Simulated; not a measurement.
# H4B2Tm2, PBE: a self-consistent calculation at fixed positions

Program: an electronic-structure code (development build), plane waves with its own PAW datasets. The cell is a known structure type with other elements put in, at an estimated volume. It was generated, and needn't be a real material.

## Input

Lengths are in Å, energies in eV and positions fractional. Keys for the starting density, mixing and convergence are left out.

```yaml
crystal:
  lattice:
    - [4.044513, 0.0, 0.0]
    - [0.0, 4.095729, 0.0]
    - [0.0, 0.0, 4.043602]
  atoms:
    - { symbol: H, position: [0.5, 0.255, 0.25] }
    - { symbol: H, position: [0.5, 0.745, 0.75] }
    - { symbol: B, position: [0.0, 0.748, 0.25] }
    - { symbol: B, position: [0.0, 0.252, 0.75] }
    - { symbol: Tm, position: [0.258, 0.0, 0.0] }
    - { symbol: Tm, position: [0.742, 0.0, 0.5] }
    - { symbol: H, position: [0.742, 0.5, 0.0] }
    - { symbol: H, position: [0.258, 0.5, 0.5] }
kpoints:
  mp_grid: { grid: [5, 5, 5], shift: [0.5, 0.0, 0.5] }
magnetization:
  spin_polarized: false
scf:
  occupations: { method: fermi_dirac }
  lower_state_search: "off"
hamiltonian:
  pseudopotentials: { kind: paw }
  xc: pbe
basis:
  ecutwfc: 420
```

## Result

- Free energy: -26180.0088 eV per cell, -3272.5011 eV per atom (its zero depends on the PAW datasets)
- Energy extrapolated to zero smearing: -26179.8292 eV per cell
- Valence electrons: 56
- k-points at the start of the run: 27
- Spin: not polarised

Electrons near each atom are the smooth valence density's integral over a sphere (radii in Å: H 0.66, B 1.15, Tm 1.40). The spheres may overlap, only waves up to 11 Å⁻¹ are summed, and the values aren't ionic charges.

| Atom | Electrons |
|---|---|
| H 1 | 0.79 |
| H 2 | 0.79 |
| B 3 | 3.85 |
| B 4 | 3.85 |
| Tm 5 | 22.37 |
| Tm 6 | 22.37 |
| H 7 | 0.52 |
| H 8 | 0.52 |

Long-wave Fourier components of the smooth valence density, as its integral over the cell times exp(-iG·r), in electrons:

| h k l | d, Å | Re | Im |
|---|---|---|---|
| 0 1 0 | 4.096 | 35.4 | 0.00 |
| 1 0 0 | 4.045 | 0.49 | 0.00 |
| 1 1 0 | 2.878 | -1.26 | 0.00 |
| 1 -1 0 | 2.878 | -1.26 | 0.00 |
| 0 1 1 | 2.877 | 1.37 | 0.00 |
| 0 1 -1 | 2.877 | -1.37 | 0.00 |
| 1 0 1 | 2.860 | 0.00 | -29.4 |
| 1 0 -1 | 2.860 | 0.00 | -29.4 |
| 1 1 1 | 2.345 | 3.13 | -27.4 |
| 1 1 -1 | 2.345 | -3.13 | -27.4 |
| 1 -1 1 | 2.345 | -3.13 | -27.4 |
| 1 -1 -1 | 2.345 | 3.13 | -27.4 |
| 0 2 0 | 2.048 | 22.2 | 0.00 |
| 2 0 0 | 2.022 | -21.7 | 0.00 |

This state isn't known to be the ground state.
